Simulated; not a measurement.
# LiZnP, PBE: a self-consistent calculation at fixed positions

Program: an electronic-structure code (development build), plane waves with its own PAW datasets. The cell is disordered. It was generated, and needn't be a real material.

## Input

Lengths are in Å, energies in eV and positions fractional. Keys for the starting density, mixing and convergence are left out.

```yaml
crystal:
  lattice:
    - [3.448464, -0.219526, -0.23429]
    - [-0.43228, 4.102499, 1.015621]
    - [0.214782, -0.095297, 3.792513]
  atoms:
    - { symbol: Li, position: [0.324967, 0.659685, 0.693051] }
    - { symbol: Zn, position: [0.873211, 0.866042, 0.142357] }
    - { symbol: P, position: [0.469699, 0.270164, 0.290674] }
kpoints:
  mp_grid: { grid: [5, 5, 5], shift: [0.0, 0.0, 0.5] }
magnetization:
  spin_polarized: false
scf:
  occupations: { method: fermi_dirac }
  lower_state_search: "off"
hamiltonian:
  pseudopotentials: { kind: paw }
  xc: pbe
basis:
  ecutwfc: 420
```

## Result

- Free energy: -4279.3891 eV per cell, -1426.4630 eV per atom (its zero depends on the PAW datasets)
- Energy extrapolated to zero smearing: -4279.3722 eV per cell
- Valence electrons: 20
- k-points at the start of the run: 63
- Spin: not polarised

Electrons near each atom are the smooth valence density's integral over a sphere (radii in Å: Li 1.40, Zn 1.40, P 1.39). The spheres may overlap, only waves up to 11 Å⁻¹ are summed, and the values aren't ionic charges.

| Atom | Electrons |
|---|---|
| Li 1 | 2.78 |
| Zn 2 | 11.11 |
| P 3 | 4.28 |

Long-wave Fourier components of the smooth valence density, as the integral over the cell of the density times exp(-iG·r), in electrons:

| h k l | d, Å | Re | Im |
|---|---|---|---|
| 0 1 0 | 4.087 | 4.90 | 6.08 |
| 0 0 1 | 3.715 | 4.46 | -7.80 |
| 1 0 0 | 3.406 | 3.09 | 4.21 |
| 0 1 1 | 3.091 | 5.70 | -1.25 |
| 1 -1 0 | 2.885 | 7.81 | -0.35 |
| 1 0 1 | 2.547 | 9.32 | 0.12 |
| 0 1 -1 | 2.499 | 1.27 | 7.92 |
| 1 0 -1 | 2.475 | -1.59 | 7.79 |
| 1 -1 -1 | 2.429 | 7.23 | 6.29 |
| 1 1 0 | 2.411 | 1.08 | 8.36 |
| 1 1 1 | 2.171 | 4.83 | 5.89 |
| 1 -1 1 | 2.153 | 2.56 | -6.72 |
| 0 2 0 | 2.043 | -1.63 | 5.11 |
| 0 2 1 | 1.974 | 6.00 | 4.51 |

This state isn't known to be the ground state.
